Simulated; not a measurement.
# Ga2BaAl2, PBE: a self-consistent calculation at fixed positions

Program: an electronic-structure code (development build), plane waves with its own PAW datasets. The cell is a known structure type with other elements put in, then strained and with its atoms displaced. It was generated, and needn't be a real material.

## Input

Lengths are in Å, energies in eV and positions fractional. Keys for the starting density, mixing and convergence are left out.

```yaml
crystal:
  lattice:
    - [-0.130695, 4.311759, -0.020509]
    - [4.399963, -0.130695, -0.056289]
    - [2.207101, 2.116935, -5.541136]
  atoms:
    - { symbol: Ga, position: [0.397283, 0.401351, 0.229109] }
    - { symbol: Ga, position: [0.606796, 0.615139, 0.770208] }
    - { symbol: Ba, position: [0.012907, 0.999497, 0.992053] }
    - { symbol: Al, position: [0.76082, 0.248153, 0.494127] }
    - { symbol: Al, position: [0.245622, 0.752028, 0.504973] }
kpoints:
  mp_grid: { grid: [5, 5, 3], shift: [0.5, 0.0, 0.5] }
magnetization:
  spin_polarized: false
scf:
  occupations: { method: fermi_dirac, width: 0.0385 }
  lower_state_search: "off"
hamiltonian:
  pseudopotentials: { kind: paw }
  xc: pbe
basis:
  ecutwfc: 420
```

## Result

- Free energy: -14592.2015 eV per cell, -2918.4403 eV per atom (its zero depends on the PAW datasets)
- Energy extrapolated to zero smearing: -14592.1984 eV per cell
- Valence electrons: 42
- k-points at the start of the run: 38
- Spin: not polarised

Electrons near each atom are the smooth valence density's integral over a sphere (radii in Å: Ga 1.40, Ba 1.40, Al 1.40). The spheres may overlap, only waves up to 11 Å⁻¹ are summed, and the values aren't ionic charges.

| Atom | Electrons |
|---|---|
| Ga 1 | 12.25 |
| Ga 2 | 12.26 |
| Ba 3 | 7.46 |
| Al 4 | 2.10 |
| Al 5 | 2.10 |

Long-wave Fourier components of the smooth valence density, as its integral over the cell times exp(-iG·r), in electrons:

| h k l | d, Å | Re | Im |
|---|---|---|---|
| 0 0 1 | 5.501 | 6.22 | 0.35 |
| 0 1 1 | 4.117 | -9.84 | 1.05 |
| 0 1 0 | 4.043 | -11.0 | 0.87 |
| 1 0 1 | 4.024 | -9.56 | -0.01 |
| 1 0 0 | 3.995 | -11.2 | -0.22 |
| 1 -1 0 | 3.172 | 21.2 | 0.45 |
| 1 1 1 | 2.986 | 20.3 | -1.21 |
| 0 1 2 | 2.853 | 13.8 | -0.19 |
| 1 0 2 | 2.807 | 13.7 | -0.04 |
| 0 1 -1 | 2.779 | 11.9 | -0.63 |
| 1 0 -1 | 2.777 | 11.7 | -0.51 |
| 1 -1 -1 | 2.761 | 5.95 | -0.30 |
| 0 0 2 | 2.751 | -13.4 | 0.21 |
| 1 -1 1 | 2.735 | 5.37 | -0.03 |

This state isn't known to be the ground state.
